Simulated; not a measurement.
# F6VHf, PBE with spin-orbit coupling: a self-consistent calculation at fixed positions

Program: an electronic-structure code (development build), plane waves with its own PAW datasets. The cell is strained, with displaced atoms. It was generated, and needn't be a real material.

## Input

Lengths are in Å, energies in eV and positions fractional. Keys for the starting density, mixing and convergence are left out.

```yaml
crystal:
  lattice:
    - [0.021642, 3.974866, 3.926133]
    - [3.999855, -0.034134, 3.981909]
    - [4.04036, 4.071147, -0.07464]
  atoms:
    - { symbol: F, position: [0.282683, 0.240481, 0.760093] }
    - { symbol: F, position: [0.723055, 0.716162, 0.217404] }
    - { symbol: F, position: [0.773954, 0.298674, 0.241998] }
    - { symbol: F, position: [0.219552, 0.775045, 0.74281] }
    - { symbol: F, position: [0.23211, 0.807873, 0.225075] }
    - { symbol: F, position: [0.734274, 0.274151, 0.765014] }
    - { symbol: V, position: [0.539917, 0.476769, 0.470085], spin: 2, spin_axis: [0.70436, 0.70973, -0.01301] }
    - { symbol: Hf, position: [0.95349, 0.00522, 0.976073] }
kpoints:
  mp_grid: { grid: [4, 4, 4], shift: [0.5, 0.5, 0.0] }
magnetization:
  noncollinear: true
  spin_orbit: true
scf:
  occupations: { method: fermi_dirac }
hamiltonian:
  pseudopotentials: { kind: paw_fr }
  xc: pbe
basis:
  ecutwfc: 420
```

## Result

- Free energy: -23508.1119 eV per cell, -2938.5140 eV per atom (its zero depends on the PAW datasets)
- Energy extrapolated to zero smearing: -23508.0945 eV per cell
- Valence electrons: 81
- k-points at the start of the run: 64
- Spin: spinor wavefunctions
- Total spin moment of the cell: about (-1.7, 2.5, -0.1) μB

Electrons near each atom are the smooth valence density's integral over a sphere (radii in Å: F 0.96, V 1.40, Hf 1.40). The spheres may overlap, only waves up to 11 Å⁻¹ are summed, and the values aren't ionic charges. The spin moments are the program's own, under a smooth weight round each atom that overlaps its neighbours', so an atom can show some of a neighbour's spin and they needn't add up to the total.

| Atom | Electrons | Spin moment (x, y, z), μB |
|---|---|---|
| F 1 | 6.72 | -0.08, 0.11, -0.01 |
| F 2 | 6.85 | -0.17, 0.25, -0.01 |
| F 3 | 6.88 | -0.22, 0.31, -0.02 |
| F 4 | 6.79 | -0.04, 0.06, 0.00 |
| F 5 | 6.70 | -0.03, 0.05, 0.00 |
| F 6 | 6.90 | -0.08, 0.12, -0.01 |
| V 7 | 13.91 | -1.23, 1.79, -0.10 |
| Hf 8 | 24.71 | -0.09, 0.12, -0.01 |

Long-wave Fourier components of the smooth valence density, as its integral over the cell times exp(-iG·r), in electrons:

| h k l | d, Å | Re | Im |
|---|---|---|---|
| 0 0 1 | 4.715 | 14.1 | 1.36 |
| 0 1 0 | 4.653 | 10.3 | -2.42 |
| 1 1 1 | 4.600 | 1.45 | 6.83 |
| 1 0 0 | 4.567 | 10.1 | 8.49 |
| 1 0 1 | 4.038 | 39.7 | 7.69 |
| 0 1 1 | 4.009 | 40.9 | 7.52 |
| 1 1 0 | 3.990 | 40.9 | -1.67 |
| 0 1 -1 | 2.885 | 14.3 | -4.07 |
| 1 1 2 | 2.867 | 10.1 | 15.7 |
| 1 0 -1 | 2.834 | 13.3 | 0.94 |
| 1 -1 0 | 2.823 | 13.5 | -5.86 |
| 1 2 1 | 2.822 | 14.8 | 5.00 |
| 2 1 1 | 2.793 | 10.8 | 6.68 |
| 1 0 2 | 2.464 | 5.40 | 7.43 |

This state isn't known to be the ground state.
